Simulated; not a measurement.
# Ba2F, a composed functional with spin-orbit coupling: a self-consistent calculation at fixed positions

Program: an electronic-structure code (development build), plane waves with its own PAW datasets. The cell is a known structure type with other elements put in, then strained and with its atoms displaced. It was generated, and needn't be a real material.

## Input

Lengths are in Å, energies in eV and positions fractional. Keys for the starting density, mixing and convergence are left out.

```yaml
crystal:
  lattice:
    - [-0.117109, 3.855343, 0.035986]
    - [3.937834, -0.117109, 0.041004]
    - [1.836213, 1.804042, -6.878519]
  atoms:
    - { symbol: Ba, position: [0.409015, 0.369118, 0.2541] }
    - { symbol: Ba, position: [0.652036, 0.638396, 0.745545] }
    - { symbol: F, position: [0.003136, 0.979285, 0.983065] }
kpoints:
  mp_grid: { grid: [3, 3, 2], shift: [0, 0, 0] }
magnetization:
  noncollinear: true
  spin_orbit: true
scf:
  occupations: { method: cold, width: 0.0235 }
hamiltonian:
  pseudopotentials: { kind: paw_fr }
  xc:
    exchange: hjs_pbesol
    correlation: pbesol
    exx: { coeff: 0.303, omega: 0.22 }
basis:
  ecutwfc: 420
```

## Result

The hybrid ran on the mesh above. Its free energy and density were then corrected to a 5×5×3 mesh, by adding the change that a PBEsol run showed between the two meshes.

- Free energy: -12591.2809 eV per cell, -4197.0936 eV per atom (its zero depends on the PAW datasets)
- Valence electrons: 27
- k-points at the start of the run: 10
- Spin: spinor wavefunctions, with every site's spin moment under 0.01 μB

Electrons near each atom are the smooth valence density's integral over a sphere (radii in Å: Ba 1.40, F 0.96). The spheres may overlap, only waves up to 11 Å⁻¹ are summed, and the values aren't ionic charges.

| Atom | Electrons |
|---|---|
| Ba 1 | 7.35 |
| Ba 2 | 7.35 |
| F 3 | 6.66 |

Long-wave Fourier components of the smooth valence density, as its integral over the cell times exp(-iG·r), in electrons:

| h k l | d, Å | Re | Im |
|---|---|---|---|
| 0 0 1 | 6.915 | 6.09 | 0.71 |
| 0 1 0 | 3.804 | -0.30 | 0.97 |
| 0 1 1 | 3.760 | -1.02 | 1.59 |
| 1 0 0 | 3.728 | -0.55 | 1.19 |
| 1 0 1 | 3.690 | -0.07 | 1.71 |
| 0 0 2 | 3.457 | -2.47 | 1.25 |
| 0 1 -1 | 3.025 | 10.7 | 0.00 |
| 1 0 -1 | 2.984 | 10.0 | -1.58 |
| 0 1 2 | 2.959 | 9.70 | 1.75 |
| 1 0 2 | 2.927 | 10.1 | 0.15 |
| 1 -1 0 | 2.838 | 11.4 | -1.84 |
| 1 1 1 | 2.671 | 10.4 | -0.03 |
| 1 -1 1 | 2.626 | 4.67 | -0.14 |
| 1 -1 -1 | 2.624 | 5.34 | -1.37 |

This state isn't known to be the ground state.
